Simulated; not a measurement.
# Cr4V2P4, LDA: a self-consistent calculation at fixed positions

Program: an electronic-structure code (development build), plane waves with its own PAW datasets. The cell is a known structure type with other elements put in, at an estimated volume. It was generated, and needn't be a real material.

## Input

Lengths are in Å, energies in eV and positions fractional. Keys for the starting density, mixing and convergence are left out.

```yaml
crystal:
  lattice:
    - [3.185594, 0.0, 0.0]
    - [1.592797, -5.181334, 0.0]
    - [0.0, 0.0, -7.812183]
  atoms:
    - { symbol: Cr, position: [0.142, 0.716, 0.931] }
    - { symbol: Cr, position: [0.858, 0.284, 0.431] }
    - { symbol: Cr, position: [0.858, 0.284, 0.069] }
    - { symbol: Cr, position: [0.142, 0.716, 0.569] }
    - { symbol: V, position: [0.406, 0.188, 0.75] }
    - { symbol: V, position: [0.594, 0.812, 0.25] }
    - { symbol: P, position: [0.755, 0.49, 0.75] }
    - { symbol: P, position: [0.245, 0.51, 0.25] }
    - { symbol: P, position: [0.5, 0.0, 0.0] }
    - { symbol: P, position: [0.5, 0.0, 0.5] }
kpoints:
  mp_grid: { grid: [6, 4, 3], shift: [0.5, 0.0, 0.0] }
magnetization:
  spin_polarized: false
scf:
  occupations: { method: gaussian, width: 0.0151 }
  lower_state_search: "off"
hamiltonian:
  pseudopotentials: { kind: paw }
  xc: lda
basis:
  ecutwfc: 420
```

## Result

- Free energy: -21919.3638 eV per cell, -2191.9364 eV per atom (its zero depends on the PAW datasets)
- Energy extrapolated to zero smearing: -21919.3627 eV per cell
- Valence electrons: 102
- k-points at the start of the run: 24
- Spin: not polarised

Electrons near each atom are the smooth valence density's integral over a sphere (radii in Å: Cr 1.40, V 1.40, P 1.39). The spheres may overlap, only waves up to 11 Å⁻¹ are summed, and the values aren't ionic charges.

| Atom | Electrons |
|---|---|
| Cr 1 | 13.78 |
| Cr 2 | 13.78 |
| Cr 3 | 13.78 |
| Cr 4 | 13.78 |
| V 5 | 12.94 |
| V 6 | 12.94 |
| P 7 | 5.18 |
| P 8 | 5.18 |
| P 9 | 5.67 |
| P 10 | 5.67 |

Long-wave Fourier components of the smooth valence density, as its integral over the cell times exp(-iG·r), in electrons:

| h k l | d, Å | Re | Im |
|---|---|---|---|
| 0 1 0 | 5.181 | -1.77 | 0.00 |
| 0 1 1 | 4.318 | 0.85 | 0.00 |
| 0 1 -1 | 4.318 | -0.85 | 0.00 |
| 0 0 2 | 3.906 | 8.48 | 0.00 |
| 0 1 2 | 3.119 | -4.06 | 0.00 |
| 0 1 -2 | 3.119 | -4.06 | 0.00 |
| 1 0 0 | 3.045 | 6.15 | 0.00 |
| 1 1 0 | 3.045 | 6.15 | 0.00 |
| 1 0 1 | 2.837 | 17.7 | 0.00 |
| 1 0 -1 | 2.837 | -17.7 | 0.00 |
| 1 1 1 | 2.837 | -17.7 | 0.00 |
| 1 1 -1 | 2.837 | 17.7 | 0.00 |
| 0 2 0 | 2.591 | -36.5 | 0.00 |
| 0 2 1 | 2.459 | 15.2 | 0.00 |

This state isn't known to be the ground state.
